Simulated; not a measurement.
# Ti4O6, PBE: a self-consistent calculation at fixed positions

Program: an electronic-structure code (development build), plane waves with its own PAW datasets. The cell is strained, with displaced atoms. It was generated, and needn't be a real material.

## Input

Lengths are in Å, energies in eV and positions fractional. Keys for the starting density, mixing and convergence are left out.

```yaml
crystal:
  lattice:
    - [5.49855649, -0.00579376, -0.00400316]
    - [3.00355058, 4.60790216, 0.00034052]
    - [3.0035509, 1.62985578, 4.30891551]
  atoms:
    - { symbol: Ti, position: [0.09102284, 0.10075873, 0.1089023] }
    - { symbol: Ti, position: [0.40202535, 0.4040074, 0.39015709] }
    - { symbol: Ti, position: [0.89381563, 0.90206382, 0.88907291] }
    - { symbol: Ti, position: [0.61736341, 0.59812553, 0.59747785] }
    - { symbol: O, position: [0.70034662, 0.79693291, 0.24421666] }
    - { symbol: O, position: [0.23956229, 0.69358986, 0.79921781] }
    - { symbol: O, position: [0.79736561, 0.25255633, 0.68456424] }
    - { symbol: O, position: [0.29056095, 0.19300714, 0.76686816] }
    - { symbol: O, position: [0.74760017, 0.29750359, 0.21304314] }
    - { symbol: O, position: [0.22034587, 0.75957313, 0.28706699] }
kpoints:
  mp_grid: { grid: [4, 4, 4], shift: [0.0, 0.0, 0.0] }
magnetization:
  spin_polarized: false
scf:
  occupations: { method: fermi_dirac }
  lower_state_search: "off"
hamiltonian:
  pseudopotentials: { kind: paw }
  xc: pbe
basis:
  ecutwfc: 420
```

## Result

- Free energy: -13391.4199 eV per cell, -1339.1420 eV per atom (its zero depends on the PAW datasets)
- Energy extrapolated to zero smearing: -13391.3698 eV per cell
- Valence electrons: 84
- k-points at the start of the run: 36
- Spin: not polarised

Electrons near each atom are the smooth valence density's integral over a sphere (radii in Å: Ti 1.40, O 0.95). The spheres may overlap, only waves up to 11 Å⁻¹ are summed, and the values aren't ionic charges.

| Atom | Electrons |
|---|---|
| Ti 1 | 15.73 |
| Ti 2 | 14.84 |
| Ti 3 | 15.13 |
| Ti 4 | 14.86 |
| O 5 | 6.26 |
| O 6 | 6.17 |
| O 7 | 6.35 |
| O 8 | 6.21 |
| O 9 | 6.41 |
| O 10 | 6.36 |

Long-wave Fourier components of the smooth valence density, as its integral over the cell times exp(-iG·r), in electrons:

| h k l | d, Å | Re | Im |
|---|---|---|---|
| 1 1 1 | 4.592 | -2.23 | -0.54 |
| 1 0 0 | 4.314 | 0.50 | 1.32 |
| 0 1 0 | 4.311 | 0.11 | 0.00 |
| 0 0 1 | 4.310 | -0.14 | -0.87 |
| 0 1 1 | 3.795 | 18.9 | 0.69 |
| 1 0 1 | 3.789 | 17.9 | -0.24 |
| 1 1 0 | 3.788 | 19.6 | -0.99 |
| 1 2 1 | 2.744 | -30.1 | -1.32 |
| 1 1 2 | 2.744 | -31.0 | -1.40 |
| 2 1 1 | 2.743 | -31.0 | 0.66 |
| 1 -1 0 | 2.623 | 17.4 | 0.03 |
| 1 0 -1 | 2.622 | 17.5 | -2.94 |
| 0 1 -1 | 2.619 | 17.9 | 0.15 |
| 1 2 2 | 2.357 | -0.48 | -0.54 |

This state isn't known to be the ground state.
